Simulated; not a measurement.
# Cs2InAgCl6, PBE: a self-consistent calculation at fixed positions

Program: an electronic-structure code (development build), plane waves with its own PAW datasets. The cell is disordered. It was generated, and needn't be a real material.

## Input

Lengths are in Å, energies in eV and positions fractional. Keys for the starting density, mixing and convergence are left out.

```yaml
crystal:
  lattice:
    - [5.371885, 0.510938, -0.439806]
    - [-1.092585, 7.367364, -0.58753]
    - [-1.171163, 0.526406, 7.694091]
  atoms:
    - { symbol: Cs, position: [0.441132, 0.821301, 0.007025] }
    - { symbol: Cs, position: [0.013526, 0.515902, 0.354254] }
    - { symbol: In, position: [0.764661, 0.252275, 0.947878] }
    - { symbol: Ag, position: [0.086238, 0.995076, 0.57055] }
    - { symbol: Cl, position: [0.880522, 0.594966, 0.848313] }
    - { symbol: Cl, position: [0.587758, 0.416361, 0.613977] }
    - { symbol: Cl, position: [0.485348, 0.230527, 0.322567] }
    - { symbol: Cl, position: [0.607742, 0.08094, 0.622178] }
    - { symbol: Cl, position: [0.288182, 0.355154, 0.010496] }
    - { symbol: Cl, position: [0.018036, 0.022488, 0.204671] }
kpoints:
  mp_grid: { grid: [4, 3, 3], shift: [0.0, 0.5, 0.5] }
magnetization:
  spin_polarized: false
scf:
  occupations: { method: fermi_dirac }
  lower_state_search: "off"
hamiltonian:
  pseudopotentials: { kind: paw }
  xc: pbe
basis:
  ecutwfc: 420
```

## Result

- Free energy: -31012.5225 eV per cell, -3101.2522 eV per atom (its zero depends on the PAW datasets)
- Energy extrapolated to zero smearing: -31012.4404 eV per cell
- Valence electrons: 92
- k-points at the start of the run: 19
- Spin: not polarised

Electrons near each atom are the smooth valence density's integral over a sphere (radii in Å: Cs 1.40, In 1.40, Ag 1.40, Cl 1.28). The spheres may overlap, only waves up to 11 Å⁻¹ are summed, and the values aren't ionic charges.

| Atom | Electrons |
|---|---|
| Cs 1 | 6.69 |
| Cs 2 | 6.69 |
| In 3 | 11.29 |
| Ag 4 | 17.75 |
| Cl 5 | 6.20 |
| Cl 6 | 6.21 |
| Cl 7 | 6.16 |
| Cl 8 | 6.18 |
| Cl 9 | 6.17 |
| Cl 10 | 6.19 |

Long-wave Fourier components of the smooth valence density, as its integral over the cell times exp(-iG·r), in electrons:

| h k l | d, Å | Re | Im |
|---|---|---|---|
| 0 0 1 | 7.605 | -2.30 | 6.71 |
| 0 1 0 | 7.463 | 11.3 | -18.6 |
| 0 1 1 | 5.329 | -14.6 | 0.53 |
| 0 1 -1 | 5.324 | -12.2 | -3.63 |
| 1 0 0 | 5.273 | 8.94 | 3.08 |
| 1 0 -1 | 4.870 | 0.20 | 8.70 |
| 1 -1 0 | 4.399 | 0.41 | -15.6 |
| 1 1 0 | 4.219 | 16.3 | -1.05 |
| 1 -1 -1 | 4.158 | -19.3 | 16.7 |
| 1 1 -1 | 4.003 | -11.7 | -8.26 |
| 1 0 1 | 3.942 | -15.2 | 6.96 |
| 0 0 2 | 3.802 | 16.6 | -6.15 |
| 0 2 0 | 3.732 | 12.4 | 1.65 |
| 1 -1 1 | 3.534 | -8.27 | 12.7 |

This state isn't known to be the ground state.
